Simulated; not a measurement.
# S4Tl2In2, RPBE: a self-consistent calculation at fixed positions

Program: an electronic-structure code (development build), plane waves with its own PAW datasets. The cell is strained, with displaced atoms. It was generated, and needn't be a real material.

## Input

Lengths are in Å, energies in eV and positions fractional. Keys for the starting density, mixing and convergence are left out.

```yaml
crystal:
  lattice:
    - [3.764259, 0.058955, -0.037056]
    - [-1.831073, 3.172764, -0.058218]
    - [-0.143967, -0.344295, 14.678705]
  atoms:
    - { symbol: S, position: [0.396656, 0.735247, 0.595981] }
    - { symbol: S, position: [0.682579, 0.341735, 0.099944] }
    - { symbol: S, position: [0.328681, 0.680478, 0.908315] }
    - { symbol: S, position: [0.632389, 0.312919, 0.407378] }
    - { symbol: Tl, position: [0.361323, 0.7215, 0.254956] }
    - { symbol: Tl, position: [0.688878, 0.331135, 0.750777] }
    - { symbol: In, position: [0.009351, 0.018344, 0.007358] }
    - { symbol: In, position: [0.001848, 0.99556, 0.492052] }
kpoints:
  mp_grid: { grid: [6, 6, 2], shift: [0.0, 0.0, 0.5] }
magnetization:
  spin_polarized: false
scf:
  occupations: { method: gaussian, width: 0.295 }
  lower_state_search: "off"
hamiltonian:
  pseudopotentials: { kind: paw }
  xc: rpbe
basis:
  ecutwfc: 420
```

## Result

- Free energy: -37755.8112 eV per cell, -4719.4764 eV per atom (its zero depends on the PAW datasets)
- Energy extrapolated to zero smearing: -37755.8074 eV per cell
- Valence electrons: 76
- k-points at the start of the run: 36
- Spin: not polarised

Electrons near each atom are the smooth valence density's integral over a sphere (radii in Å: S 1.32, Tl 1.40, In 1.40). The spheres may overlap, only waves up to 11 Å⁻¹ are summed, and the values aren't ionic charges.

| Atom | Electrons |
|---|---|
| S 1 | 5.37 |
| S 2 | 5.43 |
| S 3 | 5.38 |
| S 4 | 5.50 |
| Tl 5 | 11.21 |
| Tl 6 | 11.19 |
| In 7 | 11.53 |
| In 8 | 11.57 |

Long-wave Fourier components of the smooth valence density, as the integral over the cell of the density times exp(-iG·r), in electrons:

| h k l | d, Å | Re | Im |
|---|---|---|---|
| 0 0 1 | 14.664 | -0.38 | -1.33 |
| 0 0 2 | 7.332 | 7.98 | 0.59 |
| 0 0 3 | 4.888 | 0.54 | -2.77 |
| 0 0 4 | 3.666 | 23.3 | -0.34 |
| 1 0 0 | 3.288 | 1.13 | 1.19 |
| 1 0 -1 | 3.236 | 8.95 | -1.48 |
| 1 -1 0 | 3.200 | 0.26 | -0.24 |
| 0 1 0 | 3.198 | 6.53 | 0.53 |
| 1 0 1 | 3.181 | -5.67 | 0.41 |
| 0 1 -1 | 3.156 | -8.69 | 1.01 |
| 1 -1 1 | 3.131 | 5.42 | -0.18 |
| 1 -1 -1 | 3.122 | -6.05 | 1.56 |
| 0 1 1 | 3.095 | 6.30 | -3.49 |
| 1 0 -2 | 3.046 | 18.5 | -1.66 |

This state isn't known to be the ground state.
